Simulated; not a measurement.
# Tb3In3Mg3, r2SCAN: a self-consistent calculation at fixed positions

Program: an electronic-structure code (development build), plane waves with its own PAW datasets. The cell is a known structure type with other elements put in, at an estimated volume. It was generated, and needn't be a real material.

## Input

Lengths are in Å, energies in eV and positions fractional. Keys for the starting density, mixing and convergence are left out.

```yaml
crystal:
  lattice:
    - [3.78116263, 6.54916497, 0.0]
    - [-3.78116263, 6.54916497, 0.0]
    - [0.0, 0.0, 4.67169568]
  atoms:
    - { symbol: Tb, position: [0.56823, 0.43177, 0.0] }
    - { symbol: Tb, position: [0.43177, 0.0, 0.0] }
    - { symbol: Tb, position: [0.0, 0.56823, 0.0] }
    - { symbol: In, position: [0.0, 0.0, 0.0] }
    - { symbol: Mg, position: [0.2428, 0.7572, 0.5] }
    - { symbol: Mg, position: [0.7572, 0.0, 0.5] }
    - { symbol: Mg, position: [0.0, 0.2428, 0.5] }
    - { symbol: In, position: [0.3333, 0.3334, 0.5] }
    - { symbol: In, position: [0.6667, 0.6666, 0.5] }
kpoints:
  mp_grid: { grid: [3, 3, 4], shift: [0.0, 0.0, 0.0] }
magnetization:
  spin_polarized: true
scf:
  occupations: { method: fermi_dirac, width: 0.0706 }
hamiltonian:
  pseudopotentials: { kind: paw }
  xc: r2scan
basis:
  ecutwfc: 500
```

## Result

- Free energy: -52489.8624 eV per cell, -5832.2069 eV per atom (its zero depends on the PAW datasets)
- Energy extrapolated to zero smearing: -52489.8247 eV per cell
- Valence electrons: 126
- k-points at the start of the run: 12
- Spin: collinear
- Total spin moment of the cell: about 6.0 μB

Electrons near each atom are the smooth valence density's integral over a sphere (radii in Å: Tb 1.40, In 1.40, Mg 1.40). The spheres may overlap, only waves up to 11 Å⁻¹ are summed, and the values aren't ionic charges. The spin moments are the program's own, from other spheres that don't overlap.

| Atom | Electrons | Spin moment, μB |
|---|---|---|
| Tb 1 | 16.63 | 6.06 |
| Tb 2 | 16.63 | -6.09 |
| Tb 3 | 16.63 | 6.06 |
| In 4 | 11.61 | -0.02 |
| Mg 5 | 8.94 | 0.00 |
| Mg 6 | 8.94 | -0.01 |
| Mg 7 | 8.94 | 0.00 |
| In 8 | 11.67 | -0.02 |
| In 9 | 11.67 | -0.02 |

Long-wave Fourier components of the smooth valence density, as its integral over the cell times exp(-iG·r), in electrons:

| h k l | d, Å | Re | Im |
|---|---|---|---|
| 0 1 0 | 6.549 | -3.81 | 0.00 |
| 1 1 0 | 6.549 | -3.80 | 0.00 |
| 1 0 0 | 6.549 | -3.80 | 0.00 |
| 0 0 1 | 4.672 | 9.27 | 0.00 |
| 0 1 1 | 3.803 | -1.26 | 0.00 |
| 0 1 -1 | 3.803 | -1.26 | 0.00 |
| 1 0 1 | 3.803 | -1.27 | 0.00 |
| 1 0 -1 | 3.803 | -1.27 | 0.00 |
| 1 1 1 | 3.803 | -1.27 | 0.00 |
| 1 1 -1 | 3.803 | -1.27 | 0.00 |
| 1 2 0 | 3.781 | 4.74 | -6.35 |
| 1 -1 0 | 3.781 | 4.74 | -6.35 |
| 2 1 0 | 3.781 | 4.74 | 6.35 |
| 0 2 0 | 3.275 | 20.8 | 0.00 |

This state isn't known to be the ground state. An open f shell has many self-consistent states, and a run often ends in a higher one.
